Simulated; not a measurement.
# Li2GeTeF6, a composed functional: a self-consistent calculation at fixed positions

Program: an electronic-structure code (development build), plane waves with its own PAW datasets. The cell is a known structure type with other elements put in, then strained and with its atoms displaced. It was generated, and needn't be a real material.

## Input

Lengths are in Å, energies in eV and positions fractional. Keys for the starting density, mixing and convergence are left out.

```yaml
crystal:
  lattice:
    - [2.612133, 4.545694, 0.012581]
    - [-2.601732, 4.539688, -0.011153]
    - [0.019233, -3.027672, 4.927962]
  atoms:
    - { symbol: Li, position: [0.298428, 0.297505, 0.912004] }
    - { symbol: Li, position: [0.983083, 0.087806, 0.112133] }
    - { symbol: Ge, position: [0.585545, 0.496923, 0.577165] }
    - { symbol: Te, position: [0.902578, 0.775694, 0.500727] }
    - { symbol: F, position: [0.870257, 0.600763, 0.71172] }
    - { symbol: F, position: [0.281174, 0.871895, 0.718799] }
    - { symbol: F, position: [0.670092, 0.205698, 0.704083] }
    - { symbol: F, position: [0.081169, 0.431835, 0.225573] }
    - { symbol: F, position: [0.709408, 0.124161, 0.288197] }
    - { symbol: F, position: [0.413525, 0.704264, 0.275811] }
kpoints:
  mp_grid: { grid: [4, 4, 4], shift: [0.0, 0.0, 0.5] }
magnetization:
  spin_polarized: false
scf:
  occupations: { method: fermi_dirac, width: 0.0105 }
  lower_state_search: "off"
hamiltonian:
  pseudopotentials: { kind: paw }
  xc: { exchange: { pbe: 0.39, b88: 0.61 }, correlation: pbesol }
basis:
  ecutwfc: 420
```

## Result

- Free energy: -16576.9375 eV per cell, -1657.6937 eV per atom (its zero depends on the PAW datasets)
- Energy extrapolated to zero smearing: -16576.9370 eV per cell
- Valence electrons: 78
- k-points at the start of the run: 32
- Spin: not polarised

Electrons near each atom are the smooth valence density's integral over a sphere (radii in Å: Li 1.40, Ge 1.40, Te 1.40, F 0.96). The spheres may overlap, only waves up to 11 Å⁻¹ are summed, and the values aren't ionic charges.

| Atom | Electrons |
|---|---|
| Li 1 | 2.73 |
| Li 2 | 3.07 |
| Ge 3 | 15.26 |
| Te 4 | 14.83 |
| F 5 | 7.04 |
| F 6 | 6.84 |
| F 7 | 6.88 |
| F 8 | 6.82 |
| F 9 | 6.78 |
| F 10 | 6.71 |

Long-wave Fourier components of the smooth valence density, as its integral over the cell times exp(-iG·r), in electrons:

| h k l | d, Å | Re | Im |
|---|---|---|---|
| 0 0 1 | 4.928 | -25.4 | 4.71 |
| 1 1 -1 | 4.342 | -11.2 | -8.83 |
| 1 0 0 | 4.338 | -0.02 | 14.2 |
| 0 1 0 | 4.311 | -10.2 | 9.62 |
| 1 1 0 | 3.871 | 8.08 | 4.92 |
| 0 1 -1 | 3.868 | 9.59 | -11.1 |
| 1 0 -1 | 3.846 | 7.37 | -11.0 |
| 1 0 1 | 2.874 | -1.77 | -16.8 |
| 1 1 -2 | 2.867 | 4.13 | 12.7 |
| 0 1 1 | 2.850 | 3.73 | -13.3 |
| 2 1 -1 | 2.621 | 12.6 | -8.95 |
| 1 2 -1 | 2.616 | 3.39 | 0.89 |
| 1 -1 0 | 2.607 | -1.92 | -6.67 |
| 0 1 -2 | 2.483 | -2.07 | -2.33 |

This state isn't known to be the ground state.
